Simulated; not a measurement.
# Se6Cl2Os2Bi4, r2SCAN: a self-consistent calculation at fixed positions

Program: an electronic-structure code (development build), plane waves with its own PAW datasets. The cell is a known structure type with other elements put in, at an estimated volume. It was generated, and needn't be a real material.

## Input

Lengths are in Å, energies in eV and positions fractional. Keys for the starting density, mixing and convergence are left out.

```yaml
crystal:
  lattice:
    - [7.9073759, 0.0, 0.0]
    - [0.0, 4.0724893, 0.0]
    - [-2.70314305, 0.0, 10.70626392]
  atoms:
    - { symbol: Se, position: [0.04734, 0.25, 0.1522] }
    - { symbol: Se, position: [0.95266, 0.75, 0.8478] }
    - { symbol: Se, position: [0.20156, 0.25, 0.66381] }
    - { symbol: Se, position: [0.79844, 0.75, 0.33619] }
    - { symbol: Cl, position: [0.5955, 0.25, 0.8998] }
    - { symbol: Cl, position: [0.4045, 0.75, 0.1002] }
    - { symbol: Os, position: [0.04709, 0.25, 0.41366] }
    - { symbol: Os, position: [0.95291, 0.75, 0.58634] }
    - { symbol: Se, position: [0.69322, 0.25, 0.587] }
    - { symbol: Se, position: [0.30678, 0.75, 0.413] }
    - { symbol: Bi, position: [0.53023, 0.25, 0.3434] }
    - { symbol: Bi, position: [0.46977, 0.75, 0.6566] }
    - { symbol: Bi, position: [0.18924, 0.25, 0.93262] }
    - { symbol: Bi, position: [0.81076, 0.75, 0.06738] }
kpoints:
  mp_grid: { grid: [3, 5, 2], shift: [0.0, 0.5, 0.0] }
magnetization:
  spin_polarized: false
scf:
  occupations: { method: fermi_dirac }
  lower_state_search: "off"
hamiltonian:
  pseudopotentials: { kind: paw }
  xc: r2scan
basis:
  ecutwfc: 500
```

## Result

- Free energy: -107474.9118 eV per cell, -7676.7794 eV per atom (its zero depends on the PAW datasets)
- Energy extrapolated to zero smearing: -107474.7571 eV per cell
- Valence electrons: 202
- k-points at the start of the run: 12
- Spin: not polarised

Electrons near each atom are the smooth valence density's integral over a sphere (radii in Å: Se 1.40, Cl 1.28, Os 1.40, Bi 1.40). The spheres may overlap, only waves up to 11 Å⁻¹ are summed, and the values aren't ionic charges.

| Atom | Electrons |
|---|---|
| Se 1 | 15.03 |
| Se 2 | 15.03 |
| Se 3 | 15.00 |
| Se 4 | 15.00 |
| Cl 5 | 6.20 |
| Cl 6 | 6.20 |
| Os 7 | 14.41 |
| Os 8 | 14.41 |
| Se 9 | 15.03 |
| Se 10 | 15.03 |
| Bi 11 | 12.71 |
| Bi 12 | 12.71 |
| Bi 13 | 12.65 |
| Bi 14 | 12.65 |

Long-wave Fourier components of the smooth valence density, as its integral over the cell times exp(-iG·r), in electrons:

| h k l | d, Å | Re | Im |
|---|---|---|---|
| 0 0 1 | 10.706 | -29.8 | 0.00 |
| 1 0 0 | 7.667 | 28.3 | 0.00 |
| 1 0 -1 | 7.112 | 3.50 | 0.00 |
| 1 0 1 | 5.616 | 18.7 | 0.00 |
| 0 0 2 | 5.353 | 12.8 | 0.00 |
| 1 0 -2 | 5.001 | 1.36 | 0.00 |
| 1 0 2 | 3.958 | 8.41 | 0.00 |
| 2 0 -1 | 3.927 | -5.25 | 0.00 |
| 2 0 0 | 3.833 | 7.33 | 0.00 |
| 0 1 1 | 3.806 | -0.37 | 0.00 |
| 0 1 -1 | 3.806 | 0.37 | 0.00 |
| 1 1 0 | 3.597 | -22.4 | 0.00 |
| 1 -1 0 | 3.597 | 22.4 | 0.00 |
| 1 0 -3 | 3.589 | -11.1 | 0.00 |

This state isn't known to be the ground state.
